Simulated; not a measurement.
# Ir8, PBE: a self-consistent calculation at fixed positions

Program: an electronic-structure code (development build), plane waves with its own PAW datasets. The cell is disordered. It was generated, and needn't be a real material.

## Input

Lengths are in Å, energies in eV and positions fractional. Keys for the starting density, mixing and convergence are left out.

```yaml
crystal:
  lattice:
    - [5.386994, -0.117086, -0.013454]
    - [0.337666, 5.582204, -1.158918]
    - [-0.090486, -0.448758, 4.215434]
  atoms:
    - { symbol: Ir, position: [0.91449, 0.436773, 0.262213] }
    - { symbol: Ir, position: [0.727753, 0.607798, 0.827997] }
    - { symbol: Ir, position: [0.336698, 0.60345, 0.48344] }
    - { symbol: Ir, position: [0.922172, 0.974, 0.720578] }
    - { symbol: Ir, position: [0.276896, 0.388218, 0.888029] }
    - { symbol: Ir, position: [0.60778, 0.192273, 0.45928] }
    - { symbol: Ir, position: [0.13683, 0.868369, 0.179946] }
    - { symbol: Ir, position: [0.475776, 0.992459, 0.877365] }
kpoints:
  mp_grid: { grid: [4, 4, 5], shift: [0.5, 0.0, 0.0] }
magnetization:
  spin_polarized: false
scf:
  occupations: { method: fermi_dirac, width: 0.0434 }
  lower_state_search: "off"
hamiltonian:
  pseudopotentials: { kind: paw }
  xc: pbe
basis:
  ecutwfc: 420
```

## Result

- Free energy: -95475.8451 eV per cell, -11934.4806 eV per atom (its zero depends on the PAW datasets)
- Energy extrapolated to zero smearing: -95475.8171 eV per cell
- Valence electrons: 136
- k-points at the start of the run: 40
- Spin: not polarised

Electrons near each atom are the smooth valence density's integral over a sphere (radii in Å: Ir 1.40). The spheres may overlap, only waves up to 11 Å⁻¹ are summed, and the values aren't ionic charges.

| Atom | Electrons |
|---|---|
| Ir 1 | 16.22 |
| Ir 2 | 16.36 |
| Ir 3 | 16.51 |
| Ir 4 | 16.28 |
| Ir 5 | 16.40 |
| Ir 6 | 16.39 |
| Ir 7 | 16.26 |
| Ir 8 | 16.59 |

Long-wave Fourier components of the smooth valence density, as its integral over the cell times exp(-iG·r), in electrons:

| h k l | d, Å | Re | Im |
|---|---|---|---|
| 0 1 0 | 5.433 | -3.46 | 2.99 |
| 1 0 0 | 5.384 | -2.81 | -2.14 |
| 0 0 1 | 4.036 | 1.92 | 11.8 |
| 1 1 0 | 3.890 | 5.33 | 10.8 |
| 0 1 -1 | 3.853 | 7.43 | -4.01 |
| 1 -1 0 | 3.762 | -7.44 | -5.59 |
| 1 0 -1 | 3.245 | 11.9 | 6.87 |
| 1 0 1 | 3.214 | -3.00 | -19.5 |
| 1 1 -1 | 3.184 | -14.8 | -0.72 |
| 1 -1 1 | 3.085 | -1.17 | 18.5 |
| 0 1 1 | 2.849 | 1.65 | 11.6 |
| 0 2 0 | 2.717 | 21.8 | 4.56 |
| 2 0 0 | 2.692 | -2.73 | 8.70 |
| 0 2 -1 | 2.662 | -0.49 | 7.09 |

This state isn't known to be the ground state.
